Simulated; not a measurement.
# Si2Mn2Pr, PBE: a self-consistent calculation at fixed positions

Program: an electronic-structure code (development build), plane waves with its own PAW datasets. The cell is a crystal's, with a point defect. It was generated, and needn't be a real material.

## Input

Lengths are in Å, energies in eV and positions fractional. Keys for the starting density, mixing and convergence are left out.

```yaml
crystal:
  lattice:
    - [-0.014653, 4.110896, 0.029591]
    - [4.085021, -0.014653, -0.015197]
    - [2.055434, 2.008693, -5.475766]
  atoms:
    - { symbol: Si, position: [0.365772, 0.354598, 0.270036], spin: 0.0 }
    - { symbol: Si, position: [0.569772, 0.630399, 0.759137], spin: 0.0 }
    - { symbol: Mn, position: [0.787119, 0.235743, 0.475654], spin: 4.5 }
    - { symbol: Mn, position: [0.284789, 0.697246, 0.468187], spin: -4.5 }
    - { symbol: Pr, position: [0.983668, 0.980617, 0.990787], spin: 2.0 }
kpoints:
  mp_grid: { grid: [5, 5, 4], shift: [0.0, 0.0, 0.0] }
magnetization:
  spin_polarized: true
scf:
  occupations: { method: tetrahedron }
hamiltonian:
  pseudopotentials: { kind: paw }
  xc: pbe
basis:
  ecutwfc: 420
```

## Result

- Free energy: -16005.2224 eV per cell, -3201.0445 eV per atom (its zero depends on the PAW datasets)
- Valence electrons: 51
- k-points at the start of the run: 51
- Spin: collinear
- Total spin moment of the cell: about 3.0 μB

Electrons near each atom are the smooth valence density's integral over a sphere (radii in Å: Si 1.40, Mn 1.40, Pr 1.40). The spheres may overlap, only waves up to 11 Å⁻¹ are summed, and the values aren't ionic charges. The spin moments are the program's own, from other spheres that don't overlap.

| Atom | Electrons | Spin moment, μB |
|---|---|---|
| Si 1 | 3.84 | 0.00 |
| Si 2 | 3.38 | -0.01 |
| Mn 3 | 14.53 | 2.71 |
| Mn 4 | 14.68 | -1.97 |
| Pr 5 | 10.41 | 2.10 |

Long-wave Fourier components of the smooth valence density, as its integral over the cell times exp(-iG·r), in electrons:

| h k l | d, Å | Re | Im |
|---|---|---|---|
| 0 0 1 | 5.482 | -16.6 | -4.10 |
| 1 0 0 | 3.867 | 4.71 | 0.06 |
| 0 1 1 | 3.837 | 7.83 | 2.76 |
| 1 0 1 | 3.831 | 4.58 | 1.05 |
| 0 1 0 | 3.819 | 2.22 | 0.26 |
| 1 -1 0 | 2.908 | -11.1 | 8.83 |
| 1 1 1 | 2.887 | -12.8 | -1.47 |
| 1 0 -1 | 2.751 | 6.24 | 0.44 |
| 0 0 2 | 2.741 | 21.5 | 7.67 |
| 0 1 2 | 2.734 | 3.10 | -0.85 |
| 0 1 -1 | 2.714 | 7.97 | 0.51 |
| 1 0 2 | 2.712 | 7.08 | 1.20 |
| 1 -1 -1 | 2.585 | 19.7 | -11.0 |
| 1 1 0 | 2.560 | 22.7 | 0.71 |

A later search on this cell and these settings reached a state 14 meV per atom lower, so the state above isn't the ground state. An open f shell has many self-consistent states, and a run often ends in a higher one.
